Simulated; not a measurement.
# Pt2Mn2Sb2, PBE with spin-orbit coupling: a self-consistent calculation at fixed positions

Program: an electronic-structure code (development build), plane waves with its own PAW datasets. The cell is strained, with displaced atoms. It was generated, and needn't be a real material.

## Input

Lengths are in Å, energies in eV and positions fractional. Keys for the starting density, mixing and convergence are left out.

```yaml
crystal:
  lattice:
    - [-3.239961, -0.003694, 2.950075]
    - [3.280685, -0.012239, 2.990799]
    - [-0.008545, 6.354524, -0.015933]
  atoms:
    - { symbol: Pt, position: [0.998513, 0.491048, 0.252855] }
    - { symbol: Pt, position: [0.49964, 0.005253, 0.751936] }
    - { symbol: Mn, position: [0.003665, 0.001095, 0.001389], spin: 4.5, spin_axis: [-0.00134, 1.0, -0.00251] }
    - { symbol: Mn, position: [0.502986, 0.503909, 0.498131], spin: 4.5, spin_axis: [-0.00134, 1.0, -0.00251] }
    - { symbol: Sb, position: [0.000895, 0.003038, 0.497061] }
    - { symbol: Sb, position: [0.502317, 0.49994, 0.007868] }
kpoints:
  mp_grid: { grid: [4, 4, 3], shift: [0.0, 0.5, 0.5] }
magnetization:
  noncollinear: true
  spin_orbit: true
scf:
  occupations: { method: gaussian, width: 0.0606 }
hamiltonian:
  pseudopotentials: { kind: paw_fr }
  xc: pbe
basis:
  ecutwfc: 420
```

## Result

- Free energy: -45888.8984 eV per cell, -7648.1497 eV per atom (its zero depends on the PAW datasets)
- Energy extrapolated to zero smearing: -45888.8968 eV per cell
- Valence electrons: 96
- k-points at the start of the run: 48
- Spin: spinor wavefunctions
- Total spin moment of the cell: about (-3.1, 7.0, -2.6) μB

Electrons near each atom are the smooth valence density's integral over a sphere (radii in Å: Pt 1.40, Mn 1.40, Sb 1.40). The spheres may overlap, only waves up to 11 Å⁻¹ are summed, and the values aren't ionic charges. The spin moments are the program's own, under a smooth weight round each atom that overlaps its neighbours', so an atom can show some of a neighbour's spin and they needn't add up to the total.

| Atom | Electrons | Spin moment (x, y, z), μB |
|---|---|---|
| Pt 1 | 17.17 | -0.04, 0.10, -0.04 |
| Pt 2 | 17.11 | -0.04, 0.10, -0.04 |
| Mn 3 | 14.11 | -1.37, 3.15, -1.19 |
| Mn 4 | 14.11 | -1.37, 3.15, -1.19 |
| Sb 5 | 13.18 | 0.02, -0.04, 0.01 |
| Sb 6 | 13.18 | 0.02, -0.04, 0.01 |

Long-wave Fourier components of the smooth valence density, as its integral over the cell times exp(-iG·r), in electrons:

| h k l | d, Å | Re | Im |
|---|---|---|---|
| 0 0 1 | 6.354 | -0.11 | -1.15 |
| 0 1 0 | 4.420 | 0.02 | -1.27 |
| 1 0 0 | 4.363 | 0.00 | 0.15 |
| 0 1 -1 | 3.638 | 3.22 | -25.8 |
| 0 1 1 | 3.619 | 2.64 | 25.4 |
| 1 0 -1 | 3.600 | 2.04 | 24.5 |
| 1 0 1 | 3.593 | 2.36 | -25.0 |
| 1 -1 0 | 3.260 | 17.2 | 0.01 |
| 0 0 2 | 3.177 | 17.0 | 0.19 |
| 1 1 0 | 2.970 | 16.6 | -1.47 |
| 1 -1 1 | 2.904 | 0.92 | -1.27 |
| 1 -1 -1 | 2.898 | -0.81 | 0.33 |
| 1 1 -1 | 2.696 | 1.01 | 0.99 |
| 1 1 1 | 2.686 | -0.90 | -0.54 |

This state isn't known to be the ground state.
